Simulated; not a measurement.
# BaSmTmCoO5, PBE: a self-consistent calculation at fixed positions

Program: an electronic-structure code (development build), plane waves with its own PAW datasets. The cell is a crystal's, with a point defect. It was generated, and needn't be a real material.

## Input

Lengths are in Å, energies in eV and positions fractional. Keys for the starting density, mixing and convergence are left out.

```yaml
crystal:
  lattice:
    - [-0.019858, 5.902629, -0.094527]
    - [3.818276, -0.012743, -0.016784]
    - [1.925137, 3.038645, -6.126933]
  atoms:
    - { symbol: Ba, position: [0.991413, 0.026576, 0.980145] }
    - { symbol: Sm, position: [0.689534, 0.174804, 0.614449] }
    - { symbol: Tm, position: [0.318985, 0.756516, 0.40906] }
    - { symbol: Co, position: [0.437529, 0.452058, 0.042417] }
    - { symbol: O, position: [0.503311, 0.051735, 0.994772] }
    - { symbol: O, position: [0.124667, 0.361587, 0.294536] }
    - { symbol: O, position: [0.620059, 0.379983, 0.296178] }
    - { symbol: O, position: [0.867553, 0.624619, 0.73357] }
    - { symbol: O, position: [0.492076, 0.661678, 0.686179] }
kpoints:
  mp_grid: { grid: [4, 5, 3], shift: [0.0, 0.0, 0.5] }
magnetization:
  spin_polarized: false
scf:
  occupations: { method: fermi_dirac }
  lower_state_search: "off"
hamiltonian:
  pseudopotentials: { kind: paw }
  xc: pbe
basis:
  ecutwfc: 420
```

## Result

- Free energy: -35071.9915 eV per cell, -3896.8879 eV per atom (its zero depends on the PAW datasets)
- Energy extrapolated to zero smearing: -35071.4116 eV per cell
- Valence electrons: 96
- k-points at the start of the run: 31
- Spin: not polarised

Electrons near each atom are the smooth valence density's integral over a sphere (radii in Å: Ba 1.40, Sm 1.40, Tm 1.40, Co 1.39, O 0.95). The spheres may overlap, only waves up to 11 Å⁻¹ are summed, and the values aren't ionic charges.

| Atom | Electrons |
|---|---|
| Ba 1 | 7.36 |
| Sm 2 | 13.92 |
| Tm 3 | 20.87 |
| Co 4 | 17.49 |
| O 5 | 5.77 |
| O 6 | 5.62 |
| O 7 | 5.58 |
| O 8 | 5.57 |
| O 9 | 5.67 |

Long-wave Fourier components of the smooth valence density, as its integral over the cell times exp(-iG·r), in electrons:

| h k l | d, Å | Re | Im |
|---|---|---|---|
| 0 0 1 | 6.069 | -5.27 | -5.34 |
| 1 0 1 | 5.373 | -23.0 | 5.34 |
| 1 0 0 | 5.242 | -27.7 | -7.73 |
| 0 1 1 | 3.651 | -4.07 | -6.54 |
| 0 1 0 | 3.633 | -11.5 | 2.44 |
| 1 0 2 | 3.387 | 6.27 | -5.72 |
| 1 0 -1 | 3.289 | 16.4 | -2.69 |
| 1 -1 0 | 3.216 | -9.09 | 7.12 |
| 1 1 1 | 3.196 | -11.6 | 3.43 |
| 0 0 2 | 3.034 | 11.2 | 1.25 |
| 2 0 1 | 2.950 | 26.5 | 7.99 |
| 1 1 2 | 2.856 | 30.0 | 10.7 |
| 1 -1 1 | 2.853 | 31.4 | -5.27 |
| 1 -1 -1 | 2.830 | 23.8 | -6.79 |

This state isn't known to be the ground state.
